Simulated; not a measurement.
# Li4Fe2Si2S8, a composed functional: a self-consistent calculation at fixed positions

Program: an electronic-structure code (development build), plane waves with its own PAW datasets. The cell is a slab in vacuum. It was generated, and needn't be a real material.

## Input

Lengths are in Å, energies in eV and positions fractional. Keys for the starting density, mixing and convergence are left out.

```yaml
crystal:
  lattice:
    - [7.536678, 0.0, 0.0]
    - [-0.082607, 6.457218, 0.0]
    - [0.0, 0.0, 17.55904]
  atoms:
    - { symbol: Li, position: [0.25975, 0.315841, 0.107995] }
    - { symbol: Li, position: [0.247217, 0.643387, 0.281936] }
    - { symbol: Li, position: [0.759385, 0.310992, 0.105419] }
    - { symbol: Li, position: [0.748343, 0.67281, 0.282395] }
    - { symbol: Fe, position: [0.505624, 0.81355, 0.113866] }
    - { symbol: Fe, position: [0.00337, 0.153017, 0.282868] }
    - { symbol: Si, position: [0.995408, 0.812458, 0.11114] }
    - { symbol: Si, position: [0.498621, 0.127691, 0.286092] }
    - { symbol: S, position: [0.208617, 0.686762, 0.071504] }
    - { symbol: S, position: [0.294238, 0.317438, 0.250157] }
    - { symbol: S, position: [0.804898, 0.697076, 0.060738] }
    - { symbol: S, position: [0.710978, 0.295747, 0.243192] }
    - { symbol: S, position: [0.001287, 0.124319, 0.08804] }
    - { symbol: S, position: [0.515487, 0.879036, 0.251895] }
    - { symbol: S, position: [0.500184, 0.178916, 0.063284] }
    - { symbol: S, position: [0.996024, 0.810883, 0.226186] }
kpoints:
  mp_grid: { grid: [3, 3, 1], shift: [0.0, 0.5, 0.0] }
magnetization:
  spin_polarized: false
scf:
  occupations: { method: gaussian, width: 0.0376 }
  lower_state_search: "off"
hamiltonian:
  pseudopotentials: { kind: paw }
  xc: { exchange: { rpbe: 0.85, b88: 0.15 }, correlation: pbe }
basis:
  ecutwfc: 420
```

## Result

- Free energy: -18314.5974 eV per cell, -1144.6623 eV per atom (its zero depends on the PAW datasets)
- Energy extrapolated to zero smearing: -18314.5825 eV per cell
- Valence electrons: 100
- k-points at the start of the run: 5
- Spin: not polarised

Electrons near each atom are the smooth valence density's integral over a sphere (radii in Å: Li 1.40, Fe 1.40, Si 1.40, S 1.32). The spheres may overlap, only waves up to 11 Å⁻¹ are summed, and the values aren't ionic charges.

| Atom | Electrons |
|---|---|
| Li 1 | 3.08 |
| Li 2 | 2.83 |
| Li 3 | 3.08 |
| Li 4 | 2.85 |
| Fe 5 | 15.12 |
| Fe 6 | 15.13 |
| Si 7 | 5.24 |
| Si 8 | 4.74 |
| S 9 | 5.54 |
| S 10 | 5.50 |
| S 11 | 5.62 |
| S 12 | 5.47 |
| S 13 | 5.48 |
| S 14 | 5.87 |
| S 15 | 5.18 |
| S 16 | 5.59 |

Long-wave Fourier components of the smooth valence density, as its integral over the cell times exp(-iG·r), in electrons:

| h k l | d, Å | Re | Im |
|---|---|---|---|
| 0 0 1 | 17.559 | 36.6 | -74.8 |
| 0 0 2 | 8.780 | -26.0 | -33.0 |
| 1 0 0 | 7.536 | 0.40 | 0.79 |
| 1 0 1 | 6.925 | -7.46 | -2.23 |
| 1 0 -1 | 6.925 | -8.14 | 3.74 |
| 0 1 0 | 6.457 | 17.1 | 1.28 |
| 0 1 1 | 6.060 | 0.66 | -1.68 |
| 0 1 -1 | 6.060 | 7.32 | 26.2 |
| 0 0 3 | 5.853 | 3.40 | -0.37 |
| 1 0 2 | 5.718 | -8.23 | 11.6 |
| 1 0 -2 | 5.718 | -9.35 | -11.2 |
| 0 1 2 | 5.202 | 8.82 | 8.57 |
| 0 1 -2 | 5.202 | -23.1 | 16.3 |
| 1 -1 0 | 4.935 | 2.43 | 15.0 |

This state isn't known to be the ground state.
